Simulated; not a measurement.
# Mn2As2Co, PBE: a self-consistent calculation at fixed positions

Program: an electronic-structure code (development build), plane waves with its own PAW datasets. The cell is a known structure type with other elements put in, then strained and with its atoms displaced. It was generated, and needn't be a real material.

## Input

Lengths are in Å, energies in eV and positions fractional. Keys for the starting density, mixing and convergence are left out.

```yaml
crystal:
  lattice:
    - [4.11176, -0.021247, 0.071547]
    - [-2.07428, 3.516063, -0.082788]
    - [0.114713, -0.087041, 6.393434]
  atoms:
    - { symbol: Mn, position: [0.348134, 0.700128, 0.372266] }
    - { symbol: Mn, position: [0.712643, 0.363033, 0.611287] }
    - { symbol: As, position: [0.291523, 0.647258, 0.749338] }
    - { symbol: As, position: [0.642399, 0.293103, 0.239145] }
    - { symbol: Co, position: [0.01663, 0.012058, 0.999479] }
kpoints:
  mp_grid: { grid: [5, 5, 3], shift: [0.5, 0.0, 0.0] }
magnetization:
  spin_polarized: false
scf:
  occupations: { method: fermi_dirac }
  lower_state_search: "off"
hamiltonian:
  pseudopotentials: { kind: paw }
  xc: pbe
basis:
  ecutwfc: 420
```

## Result

- Free energy: -22632.9441 eV per cell, -4526.5888 eV per atom (its zero depends on the PAW datasets)
- Energy extrapolated to zero smearing: -22632.7636 eV per cell
- Valence electrons: 77
- k-points at the start of the run: 38
- Spin: not polarised

Electrons near each atom are the smooth valence density's integral over a sphere (radii in Å: Mn 1.40, As 1.40, Co 1.39). The spheres may overlap, only waves up to 11 Å⁻¹ are summed, and the values aren't ionic charges.

| Atom | Electrons |
|---|---|
| Mn 1 | 14.52 |
| Mn 2 | 14.54 |
| As 3 | 14.20 |
| As 4 | 14.22 |
| Co 5 | 16.05 |

Long-wave Fourier components of the smooth valence density, as its integral over the cell times exp(-iG·r), in electrons:

| h k l | d, Å | Re | Im |
|---|---|---|---|
| 0 0 1 | 6.389 | -3.37 | -0.95 |
| 1 -1 0 | 3.560 | -13.3 | -0.77 |
| 1 0 0 | 3.530 | -5.48 | -1.69 |
| 0 1 0 | 3.504 | -6.96 | -0.65 |
| 0 0 2 | 3.194 | -6.19 | -1.26 |
| 1 -1 1 | 3.170 | 17.0 | -0.05 |
| 1 0 1 | 3.112 | 23.5 | 4.03 |
| 0 1 -1 | 3.108 | 25.8 | 3.00 |
| 1 0 -1 | 3.068 | 13.3 | -9.26 |
| 1 -1 -1 | 3.053 | 26.1 | -0.55 |
| 0 1 1 | 3.038 | 14.3 | -7.99 |
| 1 -1 2 | 2.431 | 5.51 | -1.05 |
| 0 1 -2 | 2.393 | 33.3 | -4.37 |
| 1 0 2 | 2.389 | 34.5 | -0.15 |

This state isn't known to be the ground state.
